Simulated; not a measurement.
# H2N4In2, r2SCAN: a self-consistent calculation at fixed positions

Program: an electronic-structure code (development build), plane waves with its own PAW datasets. The cell is a known structure type with other elements put in, at an estimated volume. It was generated, and needn't be a real material.

## Input

Lengths are in Å, energies in eV and positions fractional. Keys for the starting density, mixing and convergence are left out.

```yaml
crystal:
  lattice:
    - [5.349472, 0.0, 0.0]
    - [0.0, 4.637566, 0.0]
    - [0.0, 0.0, 3.325623]
  atoms:
    - { symbol: H, position: [0.52, 0.213, 0.0] }
    - { symbol: H, position: [0.02, 0.787, 0.5] }
    - { symbol: "N", position: [0.636, 0.018, 0.0] }
    - { symbol: "N", position: [0.136, 0.982, 0.5] }
    - { symbol: "N", position: [0.362, 0.478, 0.0] }
    - { symbol: "N", position: [0.862, 0.522, 0.5] }
    - { symbol: In, position: [0.0, 0.26438, 0.0] }
    - { symbol: In, position: [0.5, 0.73562, 0.5] }
kpoints:
  mp_grid: { grid: [4, 4, 5], shift: [0.5, 0.5, 0.0] }
magnetization:
  spin_polarized: false
scf:
  occupations: { method: methfessel_paxton, width: 0.0188 }
  lower_state_search: "off"
hamiltonian:
  pseudopotentials: { kind: paw }
  xc: r2scan
basis:
  ecutwfc: 500
```

## Result

- Free energy: -12788.2388 eV per cell, -1598.5298 eV per atom (its zero depends on the PAW datasets)
- Energy extrapolated to zero smearing: -12788.2387 eV per cell
- Valence electrons: 48
- k-points at the start of the run: 12
- Spin: not polarised

Electrons near each atom are the smooth valence density's integral over a sphere (radii in Å: H 0.66, N 1.02, In 1.40). The spheres may overlap, only waves up to 11 Å⁻¹ are summed, and the values aren't ionic charges.

| Atom | Electrons |
|---|---|
| H 1 | 0.88 |
| H 2 | 0.88 |
| N 3 | 4.88 |
| N 4 | 4.88 |
| N 5 | 4.71 |
| N 6 | 4.71 |
| In 7 | 11.74 |
| In 8 | 11.74 |

Long-wave Fourier components of the smooth valence density, as its integral over the cell times exp(-iG·r), in electrons:

| h k l | d, Å | Re | Im |
|---|---|---|---|
| 0 1 0 | 4.638 | -1.38 | 0.00 |
| 1 1 0 | 3.504 | -0.01 | -14.4 |
| 1 -1 0 | 3.504 | 0.01 | 14.4 |
| 1 0 1 | 2.824 | 4.86 | 0.13 |
| 1 0 -1 | 2.824 | 4.86 | 0.13 |
| 0 1 1 | 2.703 | 0.00 | -16.2 |
| 0 1 -1 | 2.703 | 0.00 | -16.2 |
| 2 0 0 | 2.675 | 12.7 | -0.33 |
| 1 1 1 | 2.412 | -1.41 | 8.17 |
| 1 1 -1 | 2.412 | -1.41 | 8.17 |
| 1 -1 1 | 2.412 | -1.41 | 8.17 |
| 1 -1 -1 | 2.412 | -1.41 | 8.17 |
| 0 2 0 | 2.319 | -2.21 | 0.00 |
| 2 1 0 | 2.317 | -0.77 | -10.2 |

This state isn't known to be the ground state.
